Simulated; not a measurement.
# ScSbNi2, PBE: a self-consistent calculation at fixed positions

Program: an electronic-structure code (development build), plane waves with its own PAW datasets. The cell is a crystal's, with a point defect. It was generated, and needn't be a real material.

## Input

Lengths are in Å, energies in eV and positions fractional. Keys for the starting density, mixing and convergence are left out.

```yaml
crystal:
  lattice:
    - [0.025439, 3.311598, 3.125612]
    - [3.115001, 0.020091, 3.13096]
    - [3.066685, 3.268631, 0.068407]
  atoms:
    - { symbol: Sc, position: [0.540848, 0.475438, 0.500813] }
    - { symbol: Sb, position: [0.988384, 0.994439, 0.980439] }
    - { symbol: Ni, position: [0.217727, 0.255833, 0.298465] }
    - { symbol: Ni, position: [0.799448, 0.774121, 0.696148] }
kpoints:
  mp_grid: { grid: [5, 5, 5], shift: [0.5, 0.5, 0.0] }
magnetization:
  spin_polarized: false
scf:
  occupations: { method: fermi_dirac }
  lower_state_search: "off"
hamiltonian:
  pseudopotentials: { kind: paw }
  xc: pbe
basis:
  ecutwfc: 420
```

## Result

- Free energy: -20301.5663 eV per cell, -5075.3916 eV per atom (its zero depends on the PAW datasets)
- Energy extrapolated to zero smearing: -20301.5357 eV per cell
- Valence electrons: 62
- k-points at the start of the run: 63
- Spin: not polarised

Electrons near each atom are the smooth valence density's integral over a sphere (radii in Å: Sc 1.40, Sb 1.40, Ni 1.38). The spheres may overlap, only waves up to 11 Å⁻¹ are summed, and the values aren't ionic charges.

| Atom | Electrons |
|---|---|
| Sc 1 | 9.76 |
| Sb 2 | 13.32 |
| Ni 3 | 17.75 |
| Ni 4 | 17.72 |

Long-wave Fourier components of the smooth valence density, as the integral over the cell of the density times exp(-iG·r), in electrons:

| h k l | d, Å | Re | Im |
|---|---|---|---|
| 1 1 1 | 3.678 | 2.86 | 3.13 |
| 0 1 0 | 3.648 | 4.67 | -0.95 |
| 1 0 0 | 3.635 | 10.6 | 2.22 |
| 0 0 1 | 3.572 | -6.57 | 1.12 |
| 1 0 1 | 3.280 | -12.5 | 1.12 |
| 1 1 0 | 3.093 | -10.6 | 4.21 |
| 0 1 1 | 3.077 | -11.3 | 4.49 |
| 2 1 1 | 2.273 | 32.9 | -3.81 |
| 1 -1 0 | 2.253 | 33.5 | -0.69 |
| 1 1 2 | 2.236 | 32.4 | -0.72 |
| 0 1 -1 | 2.228 | 32.3 | -2.18 |
| 1 2 1 | 2.208 | 33.0 | -3.15 |
| 1 0 -1 | 2.156 | 29.3 | -2.74 |
| 2 1 2 | 1.966 | 0.03 | 4.07 |

This state isn't known to be the ground state. Spin polarisation was switched off, and a magnetic state may lie much lower.
